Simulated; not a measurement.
# Si5GeN8, PBE: a self-consistent calculation at fixed positions

Program: an electronic-structure code (development build), plane waves with its own PAW datasets. The cell is a crystal's, with a point defect. It was generated, and needn't be a real material.

## Input

Lengths are in Å, energies in eV and positions fractional. Keys for the starting density, mixing and convergence are left out.

```yaml
crystal:
  lattice:
    - [7.91546, 0.192866, 0.239175]
    - [-3.790703, 6.257909, -0.168093]
    - [0.091429, -0.021411, 2.876114]
  atoms:
    - { symbol: Si, position: [0.771192, 0.171854, 0.249144] }
    - { symbol: Si, position: [0.594216, 0.770026, 0.752379] }
    - { symbol: Si, position: [0.827044, 0.594575, 0.261777] }
    - { symbol: Ge, position: [0.232363, 0.827644, 0.75334] }
    - { symbol: Si, position: [0.413925, 0.233884, 0.243069] }
    - { symbol: Si, position: [0.17697, 0.410706, 0.742775] }
    - { symbol: "N", position: [0.026261, 0.328892, 0.251573] }
    - { symbol: "N", position: [0.69675, 0.026109, 0.746466] }
    - { symbol: "N", position: [0.67171, 0.703089, 0.253952] }
    - { symbol: "N", position: [0.971905, 0.670672, 0.739488] }
    - { symbol: "N", position: [0.299289, 0.968752, 0.244415] }
    - { symbol: "N", position: [0.330114, 0.299999, 0.745856] }
    - { symbol: "N", position: [0.661897, 0.323819, 0.263581] }
    - { symbol: "N", position: [0.330049, 0.661677, 0.749348] }
kpoints:
  mp_grid: { grid: [3, 3, 6], shift: [0.5, 0.5, 0.0] }
magnetization:
  spin_polarized: false
scf:
  occupations: { method: fermi_dirac }
  lower_state_search: "off"
hamiltonian:
  pseudopotentials: { kind: paw }
  xc: pbe
total_charge: -1
basis:
  ecutwfc: 420
```

## Result

- Free energy: -10542.9078 eV per cell, -753.0648 eV per atom (its zero depends on the PAW datasets)
- Energy extrapolated to zero smearing: -10542.8545 eV per cell
- Valence electrons: 75
- k-points at the start of the run: 28
- Spin: not polarised

Electrons near each atom are the smooth valence density's integral over a sphere (radii in Å: Si 1.40, Ge 1.40, N 1.02). The spheres may overlap, only waves up to 11 Å⁻¹ are summed, and the values aren't ionic charges.

| Atom | Electrons |
|---|---|
| Si 1 | 5.89 |
| Si 2 | 5.94 |
| Si 3 | 5.59 |
| Ge 4 | 15.50 |
| Si 5 | 5.86 |
| Si 6 | 5.87 |
| N 7 | 5.30 |
| N 8 | 5.49 |
| N 9 | 5.37 |
| N 10 | 5.34 |
| N 11 | 5.59 |
| N 12 | 5.34 |
| N 13 | 5.38 |
| N 14 | 5.46 |

Long-wave Fourier components of the smooth valence density, as its integral over the cell times exp(-iG·r), in electrons:

| h k l | d, Å | Re | Im |
|---|---|---|---|
| 1 0 0 | 6.865 | -3.53 | -9.59 |
| 1 -1 0 | 6.556 | -12.7 | -5.27 |
| 0 1 0 | 6.348 | 0.44 | 8.51 |
| 2 -1 0 | 3.948 | -11.8 | 7.03 |
| 1 1 0 | 3.812 | 2.89 | -2.59 |
| 1 -2 0 | 3.653 | -13.0 | 3.69 |
| 2 0 0 | 3.432 | -18.7 | -2.12 |
| 2 -2 0 | 3.278 | -6.60 | 8.35 |
| 0 2 0 | 3.174 | -14.4 | 7.18 |
| 0 0 1 | 2.872 | -0.57 | 8.52 |
| 1 0 1 | 2.693 | 14.0 | 0.29 |
| 1 -1 1 | 2.691 | -1.17 | -6.56 |
| 0 1 -1 | 2.634 | 13.3 | -3.28 |
| 1 0 -1 | 2.608 | -13.7 | -1.55 |

This state isn't known to be the ground state.
